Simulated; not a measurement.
# ErC2, a composed functional: a self-consistent calculation at fixed positions

Program: an electronic-structure code (development build), plane waves with its own PAW datasets. The cell is a known structure type with other elements put in, at an estimated volume. It was generated, and needn't be a real material.

## Input

Lengths are in Å, energies in eV and positions fractional. Keys for the starting density, mixing and convergence are left out.

```yaml
crystal:
  lattice:
    - [-1.993553, 1.993553, 2.445749]
    - [1.993553, -1.993553, 2.445749]
    - [1.993553, 1.993553, -2.445749]
  atoms:
    - { symbol: Er, position: [0.0, 0.0, 0.0] }
    - { symbol: C, position: [0.75, 0.25, 0.5] }
    - { symbol: C, position: [0.25, 0.75, 0.5] }
kpoints:
  mp_grid: { grid: [6, 6, 6], shift: [0.0, 0.0, 0.0] }
magnetization:
  spin_polarized: false
scf:
  occupations: { method: fermi_dirac }
  lower_state_search: "off"
hamiltonian:
  pseudopotentials: { kind: paw }
  xc: { exchange: { pbe: 0.69, b88: 0.31 }, correlation: pbe }
basis:
  ecutwfc: 420
```

## Result

- Free energy: -12594.0354 eV per cell, -4198.0118 eV per atom (its zero depends on the PAW datasets)
- Energy extrapolated to zero smearing: -12593.8763 eV per cell
- Valence electrons: 30
- k-points at the start of the run: 30
- Spin: not polarised

Electrons near each atom are the smooth valence density's integral over a sphere (radii in Å: Er 1.40, C 1.06). The spheres may overlap, only waves up to 11 Å⁻¹ are summed, and the values aren't ionic charges.

| Atom | Electrons |
|---|---|
| Er 1 | 20.50 |
| C 2 | 3.45 |
| C 3 | 3.45 |

Long-wave Fourier components of the smooth valence density, as its integral over the cell times exp(-iG·r), in electrons:

| h k l | d, Å | Re | Im |
|---|---|---|---|
| 0 1 0 | 3.091 | 14.8 | 0.00 |
| 0 1 -1 | 3.091 | 14.8 | 0.00 |
| 1 0 0 | 3.091 | 14.8 | 0.00 |
| 1 0 -1 | 3.091 | 14.8 | 0.00 |
| 0 0 1 | 2.819 | 9.68 | 0.00 |
| 1 -1 0 | 2.819 | 9.68 | 0.00 |
| 1 1 -1 | 2.446 | 8.94 | 0.00 |
| 1 -1 1 | 1.994 | 12.2 | 0.00 |
| 1 -1 -1 | 1.994 | 12.2 | 0.00 |
| 0 2 -1 | 1.847 | 11.0 | 0.00 |
| 1 1 0 | 1.847 | 11.0 | 0.00 |
| 1 1 -2 | 1.847 | 11.0 | 0.00 |
| 2 0 -1 | 1.847 | 11.0 | 0.00 |
| 2 -1 -1 | 1.675 | 7.96 | 0.00 |

This state isn't known to be the ground state.
